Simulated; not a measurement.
# YIr3BRb2Pd6, PBE: a self-consistent calculation at fixed positions

Program: an electronic-structure code (development build), plane waves with its own PAW datasets. The cell is a stack of two films. It was generated, and needn't be a real material.

## Input

Lengths are in Å, energies in eV and positions fractional. Keys for the starting density, mixing and convergence are left out.

```yaml
crystal:
  lattice:
    - [4.250369, -0.003412, 0.003953]
    - [-0.003412, 4.259284, 0.008782]
    - [0.012578, 0.027941, 13.48953]
  atoms:
    - { symbol: "Y", position: [0.993063, 0.626085, 0.091704] }
    - { symbol: Ir, position: [0.992203, 0.091024, 0.244019] }
    - { symbol: Ir, position: [0.489252, 0.618812, 0.238846] }
    - { symbol: Ir, position: [0.465864, 0.114305, 0.09309] }
    - { symbol: B, position: [0.489436, 0.113863, 0.242593] }
    - { symbol: Rb, position: [0.100717, 0.745323, 0.413347] }
    - { symbol: Rb, position: [0.157747, 0.701335, 0.738146] }
    - { symbol: Pd, position: [0.608562, 0.691249, 0.583555] }
    - { symbol: Pd, position: [0.621188, 0.683821, 0.89879] }
    - { symbol: Pd, position: [0.586146, 0.151714, 0.425169] }
    - { symbol: Pd, position: [0.688239, 0.262716, 0.735398] }
    - { symbol: Pd, position: [0.080653, 0.167887, 0.590202] }
    - { symbol: Pd, position: [0.116441, 0.210052, 0.887858] }
kpoints:
  mp_grid: { grid: [4, 4, 2], shift: [0.0, 0.0, 0.0] }
magnetization:
  spin_polarized: false
scf:
  occupations: { method: fermi_dirac }
  lower_state_search: "off"
hamiltonian:
  pseudopotentials: { kind: paw }
  xc: pbe
basis:
  ecutwfc: 420
```

## Result

- Free energy: -88178.3372 eV per cell, -6782.9490 eV per atom (its zero depends on the PAW datasets)
- Energy extrapolated to zero smearing: -88178.1190 eV per cell
- Valence electrons: 191
- k-points at the start of the run: 20
- Spin: not polarised

Electrons near each atom are the smooth valence density's integral over a sphere (radii in Å: Y 1.40, Ir 1.40, B 1.15, Rb 1.40, Pd 1.40). The spheres may overlap, only waves up to 11 Å⁻¹ are summed, and the values aren't ionic charges.

| Atom | Electrons |
|---|---|
| Y 1 | 8.95 |
| Ir 2 | 16.06 |
| Ir 3 | 16.05 |
| Ir 4 | 15.94 |
| B 5 | 3.47 |
| Rb 6 | 7.72 |
| Rb 7 | 7.73 |
| Pd 8 | 17.13 |
| Pd 9 | 17.05 |
| Pd 10 | 17.14 |
| Pd 11 | 17.22 |
| Pd 12 | 17.15 |
| Pd 13 | 17.06 |

Long-wave Fourier components of the smooth valence density, as its integral over the cell times exp(-iG·r), in electrons:

| h k l | d, Å | Re | Im |
|---|---|---|---|
| 0 0 1 | 13.489 | -3.30 | 3.06 |
| 0 0 2 | 6.745 | -10.8 | -7.32 |
| 0 0 3 | 4.497 | -15.3 | 22.7 |
| 0 1 0 | 4.259 | 12.4 | -17.2 |
| 1 0 0 | 4.250 | -15.3 | 11.9 |
| 0 1 1 | 4.066 | -0.53 | -8.91 |
| 0 1 -1 | 4.057 | -12.8 | 14.4 |
| 1 0 1 | 4.056 | -7.75 | -0.19 |
| 1 0 -1 | 4.052 | 9.91 | -15.3 |
| 0 1 2 | 3.608 | 6.88 | 4.47 |
| 1 0 2 | 3.599 | -6.29 | -3.45 |
| 0 1 -2 | 3.595 | 3.87 | 6.13 |
| 1 0 -2 | 3.593 | -2.44 | -2.56 |
| 0 0 4 | 3.372 | -15.9 | 5.28 |

This state isn't known to be the ground state.
